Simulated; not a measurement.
# Y2P2O8, r2SCAN: a self-consistent calculation at fixed positions

Program: an electronic-structure code (development build), plane waves with its own PAW datasets. The cell is a known structure type with other elements put in, then strained and with its atoms displaced. It was generated, and needn't be a real material.

## Input

Lengths are in Å, energies in eV and positions fractional. Keys for the starting density, mixing and convergence are left out.

```yaml
crystal:
  lattice:
    - [-3.383624, 3.348829, 3.002717]
    - [3.261989, -3.320592, 2.831503]
    - [3.468239, 3.405207, -2.97046]
  atoms:
    - { symbol: "Y", position: [0.87409, 0.126821, 0.744899] }
    - { symbol: "Y", position: [0.129895, 0.883705, 0.253105] }
    - { symbol: P, position: [0.654349, 0.387823, 0.260039] }
    - { symbol: P, position: [0.378068, 0.636068, 0.752241] }
    - { symbol: O, position: [0.311363, 0.225443, 0.074387] }
    - { symbol: O, position: [0.23651, 0.632689, 0.927094] }
    - { symbol: O, position: [0.643628, 0.213442, 0.421623] }
    - { symbol: O, position: [0.207578, 0.287467, 0.578771] }
    - { symbol: O, position: [0.703039, 0.787171, 0.918962] }
    - { symbol: O, position: [0.783307, 0.71332, 0.424794] }
    - { symbol: O, position: [0.346777, 0.773987, 0.552987] }
    - { symbol: O, position: [0.777509, 0.35833, 0.062604] }
kpoints:
  mp_grid: { grid: [4, 4, 4], shift: [0.5, 0.5, 0.0] }
magnetization:
  spin_polarized: false
scf:
  occupations: { method: fermi_dirac }
  lower_state_search: "off"
hamiltonian:
  pseudopotentials: { kind: paw }
  xc: r2scan
basis:
  ecutwfc: 500
```

## Result

- Free energy: -13803.6437 eV per cell, -1150.3036 eV per atom (its zero depends on the PAW datasets)
- Energy extrapolated to zero smearing: -13803.6437 eV per cell
- Valence electrons: 80
- k-points at the start of the run: 32
- Spin: not polarised

Electrons near each atom are the smooth valence density's integral over a sphere (radii in Å: Y 1.40, P 1.39, O 0.95). The spheres may overlap, only waves up to 11 Å⁻¹ are summed, and the values aren't ionic charges.

| Atom | Electrons |
|---|---|
| Y 1 | 9.08 |
| Y 2 | 9.03 |
| P 3 | 10.81 |
| P 4 | 10.91 |
| O 5 | 5.98 |
| O 6 | 6.10 |
| O 7 | 6.06 |
| O 8 | 6.04 |
| O 9 | 6.07 |
| O 10 | 6.09 |
| O 11 | 6.01 |
| O 12 | 6.05 |

Long-wave Fourier components of the smooth valence density, as its integral over the cell times exp(-iG·r), in electrons:

| h k l | d, Å | Re | Im |
|---|---|---|---|
| 0 0 1 | 4.826 | -0.57 | -0.16 |
| 1 -1 0 | 4.705 | -0.13 | 1.03 |
| 1 0 -1 | 4.499 | -0.07 | -0.24 |
| 1 0 0 | 4.436 | 0.54 | 0.12 |
| 0 1 -1 | 4.390 | -2.97 | -0.27 |
| 0 1 0 | 4.317 | 1.28 | -0.32 |
| 1 -1 1 | 3.376 | -23.5 | 0.62 |
| 1 -1 -1 | 3.362 | 24.1 | -0.60 |
| 1 1 -1 | 2.915 | -0.16 | 0.84 |
| 1 0 -2 | 2.733 | 3.73 | 0.52 |
| 0 1 -2 | 2.712 | 4.94 | 0.35 |
| 2 -1 -1 | 2.699 | -4.65 | -0.82 |
| 1 0 1 | 2.691 | 2.49 | 0.71 |
| 2 -1 0 | 2.689 | 5.31 | 0.09 |

This state isn't known to be the ground state.
